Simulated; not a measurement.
# O7As2Zn2, a composed functional: a self-consistent calculation at fixed positions

Program: an electronic-structure code (development build), plane waves with its own PAW datasets. The cell is a known structure type with other elements put in, then strained and with its atoms displaced. It was generated, and needn't be a real material.

## Input

Lengths are in Å, energies in eV and positions fractional. Keys for the starting density, mixing and convergence are left out.

```yaml
crystal:
  lattice:
    - [3.205134, 4.051108, -0.138093]
    - [3.387471, -4.192228, -0.056031]
    - [1.279878, 0.020106, -4.791486]
  atoms:
    - { symbol: O, position: [0.427023, 0.067612, 0.274179] }
    - { symbol: O, position: [0.954425, 0.620781, 0.695481] }
    - { symbol: O, position: [0.57734, 0.930631, 0.719174] }
    - { symbol: O, position: [0.07242, 0.397131, 0.267845] }
    - { symbol: As, position: [0.216979, 0.213896, 0.115139] }
    - { symbol: As, position: [0.760301, 0.767299, 0.896603] }
    - { symbol: O, position: [0.399565, 0.402008, 0.788041] }
    - { symbol: O, position: [0.600707, 0.583219, 0.24406] }
    - { symbol: O, position: [0.999344, 0.994139, 0.980608] }
    - { symbol: Zn, position: [0.278765, 0.692181, 0.503329] }
    - { symbol: Zn, position: [0.707084, 0.2959, 0.506903] }
kpoints:
  mp_grid: { grid: [4, 4, 4], shift: [0.0, 0.0, 0.5] }
magnetization:
  spin_polarized: false
scf:
  occupations: { method: gaussian, width: 0.0779 }
  lower_state_search: "off"
hamiltonian:
  pseudopotentials: { kind: paw }
  xc: { exchange: { rpw86: 0.62, b88: 0.38 }, correlation: pbesol }
basis:
  ecutwfc: 420
```

## Result

- Free energy: -20469.5407 eV per cell, -1860.8673 eV per atom (its zero depends on the PAW datasets)
- Energy extrapolated to zero smearing: -20469.5407 eV per cell
- Valence electrons: 96
- k-points at the start of the run: 32
- Spin: not polarised

Electrons near each atom are the smooth valence density's integral over a sphere (radii in Å: O 0.95, As 1.40, Zn 1.40). The spheres may overlap, only waves up to 11 Å⁻¹ are summed, and the values aren't ionic charges.

| Atom | Electrons |
|---|---|
| O 1 | 5.76 |
| O 2 | 5.91 |
| O 3 | 5.78 |
| O 4 | 5.94 |
| As 5 | 16.82 |
| As 6 | 16.38 |
| O 7 | 5.78 |
| O 8 | 5.74 |
| O 9 | 5.91 |
| Zn 10 | 12.01 |
| Zn 11 | 11.54 |

Long-wave Fourier components of the smooth valence density, as its integral over the cell times exp(-iG·r), in electrons:

| h k l | d, Å | Re | Im |
|---|---|---|---|
| 0 1 0 | 5.130 | -4.61 | 0.30 |
| 1 0 0 | 4.900 | -4.23 | -0.68 |
| 0 0 1 | 4.751 | 1.29 | 0.17 |
| 1 -1 0 | 4.118 | 10.7 | -0.26 |
| 0 1 1 | 3.945 | -6.06 | -0.09 |
| 1 0 1 | 3.900 | -6.58 | -0.40 |
| 1 1 0 | 3.157 | -12.1 | 0.56 |
| 0 1 -1 | 3.157 | 28.7 | -0.79 |
| 1 -1 1 | 3.145 | 37.8 | 0.34 |
| 1 -1 -1 | 3.080 | 37.6 | 1.41 |
| 1 0 -1 | 3.069 | 23.2 | 0.22 |
| 1 1 1 | 3.066 | -38.3 | -1.28 |
| 0 2 0 | 2.565 | -15.0 | -2.30 |
| 1 -2 0 | 2.563 | 8.77 | -0.17 |

This state isn't known to be the ground state.
